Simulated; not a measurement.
# Al4Sr, r2SCAN: a self-consistent calculation at fixed positions

Program: an electronic-structure code (development build), plane waves with its own PAW datasets. The cell is strained, with displaced atoms. It was generated, and needn't be a real material.

## Input

Lengths are in Å, energies in eV and positions fractional. Keys for the starting density, mixing and convergence are left out.

```yaml
crystal:
  lattice:
    - [-0.115187, 4.313698, -0.082997]
    - [4.28309, -0.115187, -0.079636]
    - [2.183296, 2.202792, -5.695078]
  atoms:
    - { symbol: Al, position: [0.757291, 0.243573, 0.496651] }
    - { symbol: Al, position: [0.24612, 0.746438, 0.502986] }
    - { symbol: Al, position: [0.392597, 0.406233, 0.201675] }
    - { symbol: Al, position: [0.616364, 0.615037, 0.777709] }
    - { symbol: Sr, position: [0.998682, 0.003643, 0.991623] }
kpoints:
  mp_grid: { grid: [5, 5, 3], shift: [0.0, 0.5, 0.0] }
magnetization:
  spin_polarized: false
scf:
  occupations: { method: fermi_dirac, width: 0.0269 }
  lower_state_search: "off"
hamiltonian:
  pseudopotentials: { kind: paw }
  xc: r2scan
basis:
  ecutwfc: 500
```

## Result

- Free energy: -5717.6281 eV per cell, -1143.5256 eV per atom (its zero depends on the PAW datasets)
- Energy extrapolated to zero smearing: -5717.6249 eV per cell
- Valence electrons: 22
- k-points at the start of the run: 38
- Spin: not polarised

Electrons near each atom are the smooth valence density's integral over a sphere (radii in Å: Al 1.40, Sr 1.40). The spheres may overlap, only waves up to 11 Å⁻¹ are summed, and the values aren't ionic charges.

| Atom | Electrons |
|---|---|
| Al 1 | 2.08 |
| Al 2 | 2.07 |
| Al 3 | 2.26 |
| Al 4 | 2.32 |
| Sr 5 | 8.12 |

Long-wave Fourier components of the smooth valence density, as the integral over the cell of the density times exp(-iG·r), in electrons:

| h k l | d, Å | Re | Im |
|---|---|---|---|
| 0 0 1 | 5.608 | 4.73 | 0.46 |
| 1 0 1 | 4.074 | 4.09 | 0.30 |
| 0 1 1 | 4.047 | 4.14 | 0.18 |
| 1 0 0 | 3.969 | 4.33 | 0.11 |
| 0 1 0 | 3.946 | 4.18 | 0.00 |
| 1 -1 0 | 3.121 | 4.84 | 0.26 |
| 1 1 1 | 2.955 | 4.46 | 0.11 |
| 1 0 2 | 2.880 | 4.70 | 0.53 |
| 0 1 2 | 2.869 | 4.80 | 0.37 |
| 0 0 2 | 2.804 | 4.18 | 0.35 |
| 1 0 -1 | 2.770 | 4.44 | -0.20 |
| 0 1 -1 | 2.763 | 4.45 | -0.35 |
| 1 -1 1 | 2.728 | 4.85 | 0.34 |
| 1 -1 -1 | 2.726 | 4.77 | -0.13 |

This state isn't known to be the ground state.
